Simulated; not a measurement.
# S4Si2, r2SCAN: a self-consistent calculation at fixed positions

Program: an electronic-structure code (development build), plane waves with its own PAW datasets. The cell is strained, with displaced atoms. It was generated, and needn't be a real material.

## Input

Lengths are in Å, energies in eV and positions fractional. Keys for the starting density, mixing and convergence are left out.

```yaml
crystal:
  lattice:
    - [0.060595, 0.037043, 5.564221]
    - [4.704177, -2.677526, 2.815637]
    - [4.658227, 2.702649, -2.711462]
  atoms:
    - { symbol: S, position: [0.228876, 0.911882, 0.322365] }
    - { symbol: S, position: [0.78855, 0.08741, 0.67278] }
    - { symbol: S, position: [0.275127, 0.346562, 0.890287] }
    - { symbol: S, position: [0.721748, 0.652111, 0.09627] }
    - { symbol: Si, position: [0.221725, 0.023861, 0.986128] }
    - { symbol: Si, position: [0.748947, 0.997856, 0.992321] }
kpoints:
  mp_grid: { grid: [5, 4, 4], shift: [0.5, 0.0, 0.5] }
magnetization:
  spin_polarized: false
scf:
  occupations: { method: fermi_dirac, width: 0.0578 }
  lower_state_search: "off"
hamiltonian:
  pseudopotentials: { kind: paw }
  xc: r2scan
basis:
  ecutwfc: 500
```

## Result

- Free energy: -4905.3831 eV per cell, -817.5639 eV per atom (its zero depends on the PAW datasets)
- Energy extrapolated to zero smearing: -4905.3831 eV per cell
- Valence electrons: 32
- k-points at the start of the run: 40
- Spin: not polarised

Electrons near each atom are the smooth valence density's integral over a sphere (radii in Å: S 1.32, Si 1.40). The spheres may overlap, only waves up to 11 Å⁻¹ are summed, and the values aren't ionic charges.

| Atom | Electrons |
|---|---|
| S 1 | 5.57 |
| S 2 | 5.62 |
| S 3 | 5.48 |
| S 4 | 5.39 |
| Si 5 | 4.24 |
| Si 6 | 4.05 |

Long-wave Fourier components of the smooth valence density, as its integral over the cell times exp(-iG·r), in electrons:

| h k l | d, Å | Re | Im |
|---|---|---|---|
| 1 1 0 | 4.829 | -0.35 | -0.42 |
| 1 0 -1 | 4.737 | 0.85 | -0.26 |
| 0 0 1 | 4.699 | 7.39 | 0.50 |
| 0 1 1 | 4.680 | 5.53 | 0.05 |
| 0 1 0 | 4.678 | 6.73 | -0.27 |
| 1 0 0 | 3.907 | 0.42 | -0.09 |
| 1 1 -1 | 3.855 | 1.51 | -0.16 |
| 1 1 1 | 3.028 | -10.4 | -0.10 |
| 1 2 0 | 2.993 | 10.1 | -0.18 |
| 1 -1 -1 | 2.971 | 10.5 | -0.55 |
| 1 0 -2 | 2.959 | -9.47 | 0.76 |
| 2 1 -1 | 2.781 | 7.92 | -0.77 |
| 1 2 1 | 2.747 | -0.15 | 0.30 |
| 0 1 2 | 2.710 | -0.07 | 0.19 |

This state isn't known to be the ground state.
